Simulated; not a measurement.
# Cl2O8Pd4As2, a composed functional: a self-consistent calculation at fixed positions

Program: an electronic-structure code (development build), plane waves with its own PAW datasets. The cell is a known structure type with other elements put in, then strained and with its atoms displaced. It was generated, and needn't be a real material.

## Input

Lengths are in Å, energies in eV and positions fractional. Keys for the starting density, mixing and convergence are left out.

```yaml
crystal:
  lattice:
    - [6.937707, 0.162432, 0.082846]
    - [0.15563, 6.874569, -0.100339]
    - [-0.037823, -0.077321, 5.100323]
  atoms:
    - { symbol: Cl, position: [0.250595, 0.249076, 0.843809] }
    - { symbol: Cl, position: [0.75801, 0.751534, 0.159339] }
    - { symbol: O, position: [0.191028, 0.549964, 0.300278] }
    - { symbol: O, position: [0.799546, 0.038614, 0.705876] }
    - { symbol: O, position: [0.787541, 0.454655, 0.703236] }
    - { symbol: O, position: [0.1861, 0.963537, 0.30906] }
    - { symbol: Pd, position: [0.003621, 0.992412, 0.011644] }
    - { symbol: Pd, position: [0.008464, 0.504915, 0.995983] }
    - { symbol: O, position: [0.440547, 0.752912, 0.679898] }
    - { symbol: O, position: [0.55427, 0.234872, 0.336616] }
    - { symbol: O, position: [0.070804, 0.75282, 0.787256] }
    - { symbol: O, position: [0.924685, 0.259593, 0.242433] }
    - { symbol: Pd, position: [0.282129, 0.249202, 0.348327] }
    - { symbol: Pd, position: [0.725428, 0.747398, 0.645326] }
    - { symbol: As, position: [0.242701, 0.739332, 0.495942] }
    - { symbol: As, position: [0.755989, 0.255481, 0.503216] }
kpoints:
  mp_grid: { grid: [3, 3, 4], shift: [0.5, 0.5, 0.5] }
magnetization:
  spin_polarized: false
scf:
  occupations: { method: fermi_dirac }
  lower_state_search: "off"
hamiltonian:
  pseudopotentials: { kind: paw }
  xc: { exchange: { rpbe: 0.64, b88: 0.36 }, correlation: pbesol }
basis:
  ecutwfc: 420
```

## Result

- Free energy: -44433.4837 eV per cell, -2777.0927 eV per atom (its zero depends on the PAW datasets)
- Energy extrapolated to zero smearing: -44433.2938 eV per cell
- Valence electrons: 164
- k-points at the start of the run: 18
- Spin: not polarised

Electrons near each atom are the smooth valence density's integral over a sphere (radii in Å: Cl 1.28, O 0.95, Pd 1.40, As 1.40). The spheres may overlap, only waves up to 11 Å⁻¹ are summed, and the values aren't ionic charges.

| Atom | Electrons |
|---|---|
| Cl 1 | 6.23 |
| Cl 2 | 6.25 |
| O 3 | 5.81 |
| O 4 | 5.64 |
| O 5 | 5.76 |
| O 6 | 5.67 |
| Pd 7 | 17.40 |
| Pd 8 | 17.32 |
| O 9 | 5.76 |
| O 10 | 5.84 |
| O 11 | 5.66 |
| O 12 | 5.68 |
| Pd 13 | 17.38 |
| Pd 14 | 17.31 |
| As 15 | 15.91 |
| As 16 | 16.15 |

Long-wave Fourier components of the smooth valence density, as its integral over the cell times exp(-iG·r), in electrons:

| h k l | d, Å | Re | Im |
|---|---|---|---|
| 1 0 0 | 6.933 | 35.1 | -0.70 |
| 0 1 0 | 6.867 | -0.82 | 1.34 |
| 0 0 1 | 5.099 | -16.9 | -0.86 |
| 1 1 0 | 4.995 | -1.92 | 3.13 |
| 1 -1 0 | 4.770 | 1.27 | -2.29 |
| 0 1 -1 | 4.154 | 28.6 | 3.32 |
| 1 0 1 | 4.118 | 8.38 | -3.27 |
| 1 0 -1 | 4.097 | 58.7 | -0.17 |
| 0 1 1 | 4.036 | -26.9 | 0.32 |
| 1 1 -1 | 3.600 | -18.8 | 1.54 |
| 1 1 1 | 3.537 | -7.99 | 1.40 |
| 1 -1 1 | 3.527 | 8.63 | -1.24 |
| 2 0 0 | 3.466 | -29.9 | -1.84 |
| 1 -1 -1 | 3.441 | 17.8 | 0.13 |

This state isn't known to be the ground state.
